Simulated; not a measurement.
# PBr2, a composed functional: a self-consistent calculation at fixed positions

Program: an electronic-structure code (development build), plane waves with its own PAW datasets. The cell is a known structure type with other elements put in, at an estimated volume. It was generated, and needn't be a real material.

## Input

Lengths are in Å, energies in eV and positions fractional. Keys for the starting density, mixing and convergence are left out.

```yaml
crystal:
  lattice:
    - [3.812167, 0.0, 0.0]
    - [-1.906083, 3.301436, 0.0]
    - [0.0, -2.200954, 6.215443]
  atoms:
    - { symbol: P, position: [0.0, 0.0, 0.0] }
    - { symbol: Br, position: [0.25, 0.5, 0.75] }
    - { symbol: Br, position: [0.75, 0.5, 0.25] }
kpoints:
  mp_grid: { grid: [6, 6, 3], shift: [0.0, 0.0, 0.0] }
magnetization:
  spin_polarized: false
scf:
  occupations: { method: fermi_dirac }
  lower_state_search: "off"
hamiltonian:
  pseudopotentials: { kind: paw }
  xc: { exchange: { rpbe: 0.35, pbe: 0.65 }, correlation: pbe }
basis:
  ecutwfc: 420
```

## Result

- Free energy: -6326.5643 eV per cell, -2108.8548 eV per atom (its zero depends on the PAW datasets)
- Energy extrapolated to zero smearing: -6326.5177 eV per cell
- Valence electrons: 19
- k-points at the start of the run: 34
- Spin: not polarised

Electrons near each atom are the smooth valence density's integral over a sphere (radii in Å: P 1.39, Br 1.40). The spheres may overlap, only waves up to 11 Å⁻¹ are summed, and the values aren't ionic charges.

| Atom | Electrons |
|---|---|
| P 1 | 4.03 |
| Br 2 | 5.99 |
| Br 3 | 5.99 |

Long-wave Fourier components of the smooth valence density, as its integral over the cell times exp(-iG·r), in electrons:

| h k l | d, Å | Re | Im |
|---|---|---|---|
| 0 0 1 | 6.215 | 3.81 | 0.00 |
| 0 1 -1 | 3.251 | 1.93 | 0.00 |
| 1 -1 0 | 3.251 | 1.93 | 0.00 |
| 1 0 0 | 3.251 | 1.93 | 0.00 |
| 0 1 0 | 3.112 | -4.22 | 0.00 |
| 1 0 -1 | 3.112 | -4.22 | 0.00 |
| 1 -1 1 | 3.112 | -4.22 | 0.00 |
| 0 0 2 | 3.108 | -4.23 | 0.00 |
| 0 1 -2 | 2.694 | 5.74 | 0.00 |
| 1 -1 -1 | 2.694 | 5.74 | 0.00 |
| 1 0 1 | 2.694 | 5.74 | 0.00 |
| 0 1 1 | 2.472 | 0.90 | 0.00 |
| 1 0 -2 | 2.472 | 0.90 | 0.00 |
| 1 -1 2 | 2.472 | 0.90 | 0.00 |

This state isn't known to be the ground state.
